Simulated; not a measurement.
# NaCa15O16, r2SCAN: a self-consistent calculation at fixed positions

Program: an electronic-structure code (development build), plane waves with its own PAW datasets. The cell is a crystal's, with a point defect. It was generated, and needn't be a real material.

## Input

Lengths are in Å, energies in eV and positions fractional. Keys for the starting density, mixing and convergence are left out.

```yaml
crystal:
  lattice:
    - [-4.79460364, 4.79460364, 4.79460364]
    - [4.79460364, -4.79460364, 4.79460364]
    - [4.79460364, 4.79460364, -4.79460364]
  atoms:
    - { symbol: Na, position: [0.0, 0.0, 0.0] }
    - { symbol: Ca, position: [0.0, 0.25, 0.75] }
    - { symbol: Ca, position: [0.0, 0.5, 0.5] }
    - { symbol: Ca, position: [0.0, 0.75, 0.25] }
    - { symbol: Ca, position: [0.25, 0.0, 0.75] }
    - { symbol: Ca, position: [0.25, 0.25, 0.5] }
    - { symbol: Ca, position: [0.25, 0.5, 0.25] }
    - { symbol: Ca, position: [0.25, 0.75, 0.0] }
    - { symbol: Ca, position: [0.5, 0.0, 0.5] }
    - { symbol: Ca, position: [0.5, 0.25, 0.25] }
    - { symbol: Ca, position: [0.5, 0.5, 0.0] }
    - { symbol: Ca, position: [0.5, 0.75, 0.75] }
    - { symbol: Ca, position: [0.75, 0.0, 0.25] }
    - { symbol: Ca, position: [0.75, 0.25, 0.0] }
    - { symbol: Ca, position: [0.75, 0.5, 0.75] }
    - { symbol: Ca, position: [0.75, 0.75, 0.5] }
    - { symbol: O, position: [0.5, 0.5, 0.5] }
    - { symbol: O, position: [0.5, 0.75, 0.25] }
    - { symbol: O, position: [0.5, 0.0, 0.0] }
    - { symbol: O, position: [0.5, 0.25, 0.75] }
    - { symbol: O, position: [0.75, 0.5, 0.25] }
    - { symbol: O, position: [0.75, 0.75, 0.0], spin: 0.1667 }
    - { symbol: O, position: [0.75, 0.0, 0.75], spin: 0.1667 }
    - { symbol: O, position: [0.75, 0.25, 0.5] }
    - { symbol: O, position: [0.0, 0.5, 0.0] }
    - { symbol: O, position: [0.0, 0.75, 0.75], spin: 0.1667 }
    - { symbol: O, position: [0.0, 0.0, 0.5] }
    - { symbol: O, position: [0.0, 0.25, 0.25], spin: 0.1667 }
    - { symbol: O, position: [0.25, 0.5, 0.75] }
    - { symbol: O, position: [0.25, 0.75, 0.5] }
    - { symbol: O, position: [0.25, 0.0, 0.25], spin: 0.1667 }
    - { symbol: O, position: [0.25, 0.25, 0.0], spin: 0.1667 }
kpoints:
  mp_grid: { grid: [3, 3, 3], shift: [0.0, 0.0, 0.0] }
magnetization:
  spin_polarized: true
scf:
  occupations: { method: fermi_dirac, width: 0.0166 }
hamiltonian:
  pseudopotentials: { kind: paw }
  xc: r2scan
basis:
  ecutwfc: 500
```

## Result

- Free energy: -37967.3725 eV per cell, -1186.4804 eV per atom (its zero depends on the PAW datasets)
- Energy extrapolated to zero smearing: -37967.3628 eV per cell
- Valence electrons: 255
- k-points at the start of the run: 4
- Spin: collinear

Electrons near each atom are the smooth valence density's integral over a sphere (radii in Å: Na 1.40, Ca 1.40, O 0.95). The spheres may overlap, only waves up to 11 Å⁻¹ are summed, and the values aren't ionic charges. The spin moments are the program's own, from other spheres that don't overlap.

| Atom | Electrons | Spin moment, μB |
|---|---|---|
| Na 1 | 8.50 | 0.00 |
| Ca 2 | 8.64 | 0.00 |
| Ca 3 | 8.65 | 0.00 |
| Ca 4 | 8.64 | 0.00 |
| Ca 5 | 8.64 | 0.00 |
| Ca 6 | 8.64 | 0.00 |
| Ca 7 | 8.64 | 0.00 |
| Ca 8 | 8.64 | 0.00 |
| Ca 9 | 8.65 | 0.00 |
| Ca 10 | 8.64 | 0.00 |
| Ca 11 | 8.65 | 0.00 |
| Ca 12 | 8.64 | 0.00 |
| Ca 13 | 8.64 | 0.00 |
| Ca 14 | 8.64 | 0.00 |
| Ca 15 | 8.64 | 0.00 |
| Ca 16 | 8.64 | 0.00 |
| O 17 | 5.70 | 0.02 |
| O 18 | 5.70 | 0.03 |
| O 19 | 5.70 | 0.02 |
| O 20 | 5.70 | 0.03 |
| O 21 | 5.70 | 0.03 |
| O 22 | 5.66 | 0.12 |
| O 23 | 5.66 | 0.12 |
| O 24 | 5.70 | 0.03 |
| O 25 | 5.70 | 0.02 |
| O 26 | 5.66 | 0.12 |
| O 27 | 5.70 | 0.02 |
| O 28 | 5.66 | 0.12 |
| O 29 | 5.70 | 0.03 |
| O 30 | 5.70 | 0.03 |
| O 31 | 5.66 | 0.12 |
| O 32 | 5.66 | 0.12 |

Long-wave Fourier components of the smooth valence density, as its integral over the cell times exp(-iG·r), in electrons:

| h k l | d, Å | Re | Im |
|---|---|---|---|
| 0 0 1 | 6.781 | -0.27 | 0.00 |
| 0 1 0 | 6.781 | -0.27 | 0.00 |
| 0 1 -1 | 6.781 | -0.27 | 0.00 |
| 1 0 0 | 6.781 | -0.27 | 0.00 |
| 1 0 -1 | 6.781 | -0.27 | 0.00 |
| 1 -1 0 | 6.781 | -0.27 | 0.00 |
| 1 1 -1 | 4.795 | 0.17 | 0.00 |
| 1 -1 1 | 4.795 | 0.17 | 0.00 |
| 1 -1 -1 | 4.795 | 0.17 | 0.00 |
| 0 1 1 | 3.915 | 0.54 | 0.00 |
| 0 1 -2 | 3.915 | 0.54 | 0.00 |
| 0 2 -1 | 3.915 | 0.54 | 0.00 |
| 1 0 1 | 3.915 | 0.54 | 0.00 |
| 1 0 -2 | 3.915 | 0.54 | 0.00 |

This state isn't known to be the ground state.
